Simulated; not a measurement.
# Ge2Sc2O8, a composed functional: a self-consistent calculation at fixed positions

Program: an electronic-structure code (development build), plane waves with its own PAW datasets. The cell is a known structure type with other elements put in, at an estimated volume, with no exact symmetry. It was generated, and needn't be a real material.

## Input

Lengths are in Å, energies in eV and positions fractional. Keys for the starting density, mixing and convergence are left out.

```yaml
crystal:
  lattice:
    - [0.03064411, 4.97600054, -0.02209839]
    - [5.16622833, 0.03064411, -0.12839367]
    - [2.73703601, 2.52717799, -5.53031697]
  atoms:
    - { symbol: Ge, position: [0.975961, 0.985181, 0.031767] }
    - { symbol: Ge, position: [0.7434, 0.241593, 0.499824] }
    - { symbol: Sc, position: [0.499838, 0.511932, 0.005584] }
    - { symbol: Sc, position: [0.240616, 0.756281, 0.497943] }
    - { symbol: O, position: [0.244222, 0.375529, 0.832332] }
    - { symbol: O, position: [0.099166, 0.163793, 0.331783] }
    - { symbol: O, position: [0.904516, 0.810756, 0.830533] }
    - { symbol: O, position: [0.562988, 0.497544, 0.344388] }
    - { symbol: O, position: [0.47324, 0.899701, 0.672133] }
    - { symbol: O, position: [0.654776, 0.101203, 0.160127] }
    - { symbol: O, position: [0.842871, 0.460735, 0.654218] }
    - { symbol: O, position: [0.178118, 0.750357, 0.154745] }
kpoints:
  mp_grid: { grid: [4, 4, 4], shift: [0.5, 0.5, 0.5] }
magnetization:
  spin_polarized: false
scf:
  occupations: { method: methfessel_paxton, width: 0.09 }
  lower_state_search: "off"
hamiltonian:
  pseudopotentials: { kind: paw }
  xc: { exchange: { rpbe: 0.28, rpw86: 0.72 }, correlation: pbe }
basis:
  ecutwfc: 420
```

## Result

- Free energy: -17521.9399 eV per cell, -1460.1617 eV per atom (its zero depends on the PAW datasets)
- Energy extrapolated to zero smearing: -17521.9380 eV per cell
- Valence electrons: 98
- k-points at the start of the run: 32
- Spin: not polarised

Electrons near each atom are the smooth valence density's integral over a sphere (radii in Å: Ge 1.40, Sc 1.40, O 0.95). The spheres may overlap, only waves up to 11 Å⁻¹ are summed, and the values aren't ionic charges.

| Atom | Electrons |
|---|---|
| Ge 1 | 14.16 |
| Ge 2 | 13.99 |
| Sc 3 | 9.56 |
| Sc 4 | 9.59 |
| O 5 | 5.54 |
| O 6 | 5.67 |
| O 7 | 5.57 |
| O 8 | 5.69 |
| O 9 | 5.63 |
| O 10 | 5.73 |
| O 11 | 5.56 |
| O 12 | 5.75 |

Long-wave Fourier components of the smooth valence density, as its integral over the cell times exp(-iG·r), in electrons:

| h k l | d, Å | Re | Im |
|---|---|---|---|
| 0 0 1 | 5.450 | -0.30 | -2.41 |
| 0 1 1 | 4.758 | 1.14 | 2.65 |
| 0 1 0 | 4.577 | 3.15 | -0.96 |
| 1 0 1 | 4.541 | 4.31 | -3.97 |
| 1 0 0 | 4.512 | 4.06 | 4.65 |
| 1 1 1 | 3.603 | 0.47 | -1.69 |
| 1 -1 0 | 3.561 | -0.69 | -0.26 |
| 1 1 2 | 3.064 | 31.5 | -1.44 |
| 0 1 2 | 3.044 | 8.21 | -11.1 |
| 1 -1 -1 | 3.021 | 29.5 | 4.98 |
| 1 1 0 | 2.950 | 29.9 | 3.08 |
| 1 0 2 | 2.946 | 7.35 | 6.26 |
| 1 -1 1 | 2.943 | 28.7 | 0.07 |
| 1 0 -1 | 2.923 | 7.28 | -5.08 |

This state isn't known to be the ground state.
